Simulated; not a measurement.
# Br8Sm5, r2SCAN: a self-consistent calculation at fixed positions

Program: an electronic-structure code (development build), plane waves with its own PAW datasets. The cell is a known structure type with other elements put in, then strained and with its atoms displaced. It was generated, and needn't be a real material.

## Input

Lengths are in Å, energies in eV and positions fractional. Keys for the starting density, mixing and convergence are left out.

```yaml
crystal:
  lattice:
    - [0.000936, 3.864573, 0.00095]
    - [1.223382, -1.929586, 9.785239]
    - [10.372101, -1.929775, -0.003458]
  atoms:
    - { symbol: Br, position: [0.950973, 0.174465, 0.746279] }
    - { symbol: Br, position: [0.015113, 0.838359, 0.225893] }
    - { symbol: Sm, position: [0.853695, 0.364725, 0.328288] }
    - { symbol: Sm, position: [0.148806, 0.644208, 0.668509] }
    - { symbol: Br, position: [0.576349, 0.176443, 0.073715] }
    - { symbol: Br, position: [0.328174, 0.824228, 0.896412] }
    - { symbol: Sm, position: [0.512886, 0.622652, 0.401112] }
    - { symbol: Sm, position: [0.456829, 0.378918, 0.599993] }
    - { symbol: Br, position: [0.367593, 0.506847, 0.176711] }
    - { symbol: Br, position: [0.71345, 0.497858, 0.845601] }
    - { symbol: Br, position: [0.289649, 0.158153, 0.421325] }
    - { symbol: Br, position: [0.724995, 0.83415, 0.558749] }
    - { symbol: Sm, position: [0.996545, 0.980012, 0.021133] }
kpoints:
  mp_grid: { grid: [5, 2, 2], shift: [0.5, 0.5, 0.5] }
magnetization:
  spin_polarized: false
scf:
  occupations: { method: fermi_dirac }
  lower_state_search: standard
hamiltonian:
  pseudopotentials: { kind: paw }
  xc: r2scan
basis:
  ecutwfc: 500
```

## Result

- Free energy: -63629.6923 eV per cell, -4894.5917 eV per atom (its zero depends on the PAW datasets)
- Energy extrapolated to zero smearing: -63629.3777 eV per cell
- Valence electrons: 136
- k-points at the start of the run: 10
- Spin: not polarised

Electrons near each atom are the smooth valence density's integral over a sphere (radii in Å: Br 1.40, Sm 1.40). The spheres may overlap, only waves up to 11 Å⁻¹ are summed, and the values aren't ionic charges.

| Atom | Electrons |
|---|---|
| Br 1 | 6.12 |
| Br 2 | 6.31 |
| Sm 3 | 13.83 |
| Sm 4 | 13.81 |
| Br 5 | 6.17 |
| Br 6 | 6.18 |
| Sm 7 | 13.90 |
| Sm 8 | 13.81 |
| Br 9 | 6.27 |
| Br 10 | 6.16 |
| Br 11 | 6.16 |
| Br 12 | 6.22 |
| Sm 13 | 13.88 |

Long-wave Fourier components of the smooth valence density, as its integral over the cell times exp(-iG·r), in electrons:

| h k l | d, Å | Re | Im |
|---|---|---|---|
| 0 0 1 | 10.293 | -17.3 | -2.06 |
| 0 1 0 | 9.786 | -19.6 | 2.51 |
| 0 1 1 | 7.576 | 25.7 | -0.10 |
| 0 1 -1 | 6.691 | 37.7 | 2.43 |
| 0 0 2 | 5.146 | 2.77 | -2.90 |
| 0 2 0 | 4.893 | 2.89 | 3.03 |
| 0 1 2 | 4.807 | 19.4 | -2.59 |
| 0 2 1 | 4.648 | 23.0 | -0.60 |
| 0 1 -2 | 4.339 | 17.9 | 5.24 |
| 0 2 -1 | 4.221 | 8.27 | 6.98 |
| 0 2 2 | 3.788 | 11.1 | 0.36 |
| 1 0 0 | 3.745 | -0.38 | -1.68 |
| 1 -1 -1 | 3.744 | -3.98 | -1.19 |
| 1 0 -1 | 3.713 | 7.50 | 0.49 |

This state isn't known to be the ground state.
